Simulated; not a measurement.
# Zn2CaSb2La3Br3Ga, PBE: a self-consistent calculation at fixed positions

Program: an electronic-structure code (development build), plane waves with its own PAW datasets. The cell is a stack of two films. It was generated, and needn't be a real material.

## Input

Lengths are in Å, energies in eV and positions fractional. Keys for the starting density, mixing and convergence are left out.

```yaml
crystal:
  lattice:
    - [8.170025, 0.038829, -0.015824]
    - [-0.032284, -6.857644, -0.01234]
    - [-0.013901, 0.013037, 7.152628]
  atoms:
    - { symbol: Zn, position: [0.897119, 0.402396, 0.162817] }
    - { symbol: Zn, position: [0.214025, 0.143844, 0.161361] }
    - { symbol: Ca, position: [0.555525, 0.771125, 0.15123] }
    - { symbol: Sb, position: [0.895004, 0.022858, 0.157449] }
    - { symbol: Sb, position: [0.219647, 0.515186, 0.165229] }
    - { symbol: La, position: [0.700023, 0.141012, 0.79232] }
    - { symbol: La, position: [0.198567, 0.128997, 0.788871] }
    - { symbol: La, position: [0.95211, 0.633006, 0.509063] }
    - { symbol: Br, position: [0.688853, 0.636826, 0.7975] }
    - { symbol: Br, position: [0.449148, 0.136509, 0.515654] }
    - { symbol: Br, position: [0.197731, 0.635352, 0.789869] }
    - { symbol: Ga, position: [0.947122, 0.12706, 0.505382] }
kpoints:
  mp_grid: { grid: [3, 3, 3], shift: [0.5, 0.5, 0.5] }
magnetization:
  spin_polarized: false
scf:
  occupations: { method: fermi_dirac }
  lower_state_search: "off"
hamiltonian:
  pseudopotentials: { kind: paw }
  xc: pbe
basis:
  ecutwfc: 420
```

## Result

- Free energy: -52313.3220 eV per cell, -4359.4435 eV per atom (its zero depends on the PAW datasets)
- Energy extrapolated to zero smearing: -52313.1645 eV per cell
- Valence electrons: 131
- k-points at the start of the run: 14
- Spin: not polarised

Electrons near each atom are the smooth valence density's integral over a sphere (radii in Å: Zn 1.40, Ca 1.40, Sb 1.40, La 1.40, Br 1.40, Ga 1.40). The spheres may overlap, only waves up to 11 Å⁻¹ are summed, and the values aren't ionic charges.

| Atom | Electrons |
|---|---|
| Zn 1 | 11.20 |
| Zn 2 | 11.30 |
| Ca 3 | 8.33 |
| Sb 4 | 13.25 |
| Sb 5 | 13.16 |
| La 6 | 8.22 |
| La 7 | 8.26 |
| La 8 | 8.17 |
| Br 9 | 6.09 |
| Br 10 | 6.15 |
| Br 11 | 6.13 |
| Ga 12 | 12.08 |

Long-wave Fourier components of the smooth valence density, as its integral over the cell times exp(-iG·r), in electrons:

| h k l | d, Å | Re | Im |
|---|---|---|---|
| 1 0 0 | 8.170 | 31.2 | -1.56 |
| 0 0 1 | 7.153 | 11.8 | -18.7 |
| 0 1 0 | 6.857 | 9.06 | -18.1 |
| 1 0 -1 | 5.392 | -0.18 | 6.77 |
| 1 0 1 | 5.371 | -10.6 | -19.8 |
| 1 -1 0 | 5.277 | 5.34 | 21.9 |
| 1 1 0 | 5.228 | -3.78 | -5.66 |
| 0 1 -1 | 4.959 | -2.64 | -2.03 |
| 0 1 1 | 4.941 | -8.51 | 7.19 |
| 1 -1 1 | 4.247 | 21.2 | 7.26 |
| 1 -1 -1 | 4.246 | -14.9 | 15.8 |
| 1 1 -1 | 4.231 | 2.82 | -8.30 |
| 1 1 1 | 4.210 | -7.37 | -1.16 |
| 2 0 0 | 4.085 | -7.82 | 7.17 |

This state isn't known to be the ground state.
